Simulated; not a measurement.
# Ti2Gd2Si2, a composed functional: a self-consistent calculation at fixed positions

Program: an electronic-structure code (development build), plane waves with its own PAW datasets. The cell is strained, with displaced atoms. It was generated, and needn't be a real material.

## Input

Lengths are in Å, energies in eV and positions fractional. Keys for the starting density, mixing and convergence are left out.

```yaml
crystal:
  lattice:
    - [4.013242, -0.023062, -0.020848]
    - [-0.023062, 4.004514, -0.006737]
    - [-0.039367, -0.01272, 7.699474]
  atoms:
    - { symbol: Ti, position: [0.747626, 0.283717, 0.986844], spin: -1.0 }
    - { symbol: Ti, position: [0.262027, 0.781273, 0.007366], spin: 1.0 }
    - { symbol: Gd, position: [0.224719, 0.25022, 0.66063], spin: 7.0 }
    - { symbol: Gd, position: [0.733851, 0.759527, 0.339818], spin: -7.0 }
    - { symbol: Si, position: [0.234461, 0.308659, 0.220782] }
    - { symbol: Si, position: [0.746114, 0.742803, 0.769936] }
kpoints:
  mp_grid: { grid: [3, 3, 1], shift: [0, 0, 0] }
magnetization:
  spin_polarized: true
scf:
  occupations: { method: gaussian, width: 0.2008 }
hamiltonian:
  pseudopotentials: { kind: paw }
  xc:
    exchange: hjs_pbesol
    correlation: pbesol
    exx: { coeff: 0.314, omega: 0.19 }
basis:
  ecutwfc: 420
```

## Result

The hybrid ran on the mesh above. Its free energy and density were then corrected to a 5×5×3 mesh, by adding the change that a PBEsol run showed between the two meshes.

- Free energy: -24756.0677 eV per cell, -4126.0113 eV per atom (its zero depends on the PAW datasets)
- Valence electrons: 68
- k-points at the start of the run: 5
- Spin: collinear
- Total spin moment of the cell: about 13.1 μB

Electrons near each atom are the smooth valence density's integral over a sphere (radii in Å: Ti 1.40, Gd 1.40, Si 1.40). The spheres may overlap, only waves up to 11 Å⁻¹ are summed, and the values aren't ionic charges. The spin moments are the program's own, from other spheres that don't overlap.

| Atom | Electrons | Spin moment, μB |
|---|---|---|
| Ti 1 | 10.97 | -0.69 |
| Ti 2 | 10.96 | -0.76 |
| Gd 3 | 15.72 | 7.17 |
| Gd 4 | 15.70 | 7.15 |
| Si 5 | 3.57 | -0.03 |
| Si 6 | 3.57 | -0.03 |

Long-wave Fourier components of the smooth valence density, as its integral over the cell times exp(-iG·r), in electrons:

| h k l | d, Å | Re | Im |
|---|---|---|---|
| 0 0 1 | 7.699 | 5.66 | 0.46 |
| 1 0 0 | 4.013 | 0.09 | 0.14 |
| 0 1 0 | 4.004 | -0.29 | 0.14 |
| 0 0 2 | 3.850 | 2.52 | 0.42 |
| 1 0 -1 | 3.574 | -16.6 | -2.60 |
| 0 1 -1 | 3.558 | -18.5 | 0.25 |
| 0 1 1 | 3.548 | 17.3 | -0.34 |
| 1 0 1 | 3.543 | 14.4 | 2.25 |
| 1 -1 0 | 2.851 | 7.79 | 1.21 |
| 1 1 0 | 2.818 | -8.00 | -4.92 |
| 1 0 -2 | 2.792 | 18.6 | 2.23 |
| 0 1 -2 | 2.780 | 16.1 | -0.20 |
| 0 1 2 | 2.770 | -16.1 | 0.30 |
| 1 0 2 | 2.764 | -20.2 | -2.32 |

This state isn't known to be the ground state.
